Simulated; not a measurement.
# S4Li2Nb2, PBE: a self-consistent calculation at fixed positions

Program: an electronic-structure code (development build), plane waves with its own PAW datasets. The cell is strained, with displaced atoms. It was generated, and needn't be a real material.

## Input

Lengths are in Å, energies in eV and positions fractional. Keys for the starting density, mixing and convergence are left out.

```yaml
crystal:
  lattice:
    - [1.648109, 2.989326, -0.006669]
    - [-1.852845, 3.107531, -0.019284]
    - [0.048853, -0.058029, 12.524724]
  atoms:
    - { symbol: S, position: [0.324998, 0.353099, 0.133732] }
    - { symbol: S, position: [0.645339, 0.682403, 0.636629] }
    - { symbol: S, position: [0.339046, 0.331098, 0.3753] }
    - { symbol: S, position: [0.692743, 0.643428, 0.865335] }
    - { symbol: Li, position: [0.002379, 0.018002, 0.004725] }
    - { symbol: Li, position: [0.972454, 0.014494, 0.505244] }
    - { symbol: Nb, position: [0.950301, 0.031239, 0.254552] }
    - { symbol: Nb, position: [0.937591, 0.044114, 0.753171] }
kpoints:
  mp_grid: { grid: [6, 6, 2], shift: [0.0, 0.0, 0.0] }
magnetization:
  spin_polarized: false
scf:
  occupations: { method: fermi_dirac }
  lower_state_search: "off"
hamiltonian:
  pseudopotentials: { kind: paw }
  xc: pbe
basis:
  ecutwfc: 420
```

## Result

- Free energy: -13131.8360 eV per cell, -1641.4795 eV per atom (its zero depends on the PAW datasets)
- Energy extrapolated to zero smearing: -13131.8283 eV per cell
- Valence electrons: 56
- k-points at the start of the run: 40
- Spin: not polarised

Electrons near each atom are the smooth valence density's integral over a sphere (radii in Å: S 1.32, Li 1.40, Nb 1.40). The spheres may overlap, only waves up to 11 Å⁻¹ are summed, and the values aren't ionic charges.

| Atom | Electrons |
|---|---|
| S 1 | 5.51 |
| S 2 | 5.53 |
| S 3 | 5.52 |
| S 4 | 5.58 |
| Li 5 | 2.71 |
| Li 6 | 2.77 |
| Nb 7 | 11.42 |
| Nb 8 | 11.51 |

Long-wave Fourier components of the smooth valence density, as the integral over the cell of the density times exp(-iG·r), in electrons:

| h k l | d, Å | Re | Im |
|---|---|---|---|
| 0 0 1 | 12.524 | -0.29 | 0.33 |
| 0 0 2 | 6.262 | -18.6 | 0.79 |
| 0 0 3 | 4.175 | -0.13 | -0.74 |
| 0 0 4 | 3.131 | 6.72 | -1.07 |
| 0 1 0 | 3.123 | 11.5 | -3.62 |
| 1 1 0 | 3.043 | 12.2 | 1.57 |
| 0 1 -1 | 3.038 | 5.58 | 0.06 |
| 0 1 1 | 3.022 | -6.75 | -0.09 |
| 1 1 -1 | 2.963 | -6.75 | -0.26 |
| 1 1 1 | 2.951 | 6.63 | -0.60 |
| 1 0 0 | 2.946 | 11.0 | 4.87 |
| 1 0 1 | 2.869 | -6.12 | -0.21 |
| 1 0 -1 | 2.867 | 7.24 | 0.05 |
| 0 1 -2 | 2.807 | -8.74 | 2.12 |

This state isn't known to be the ground state.
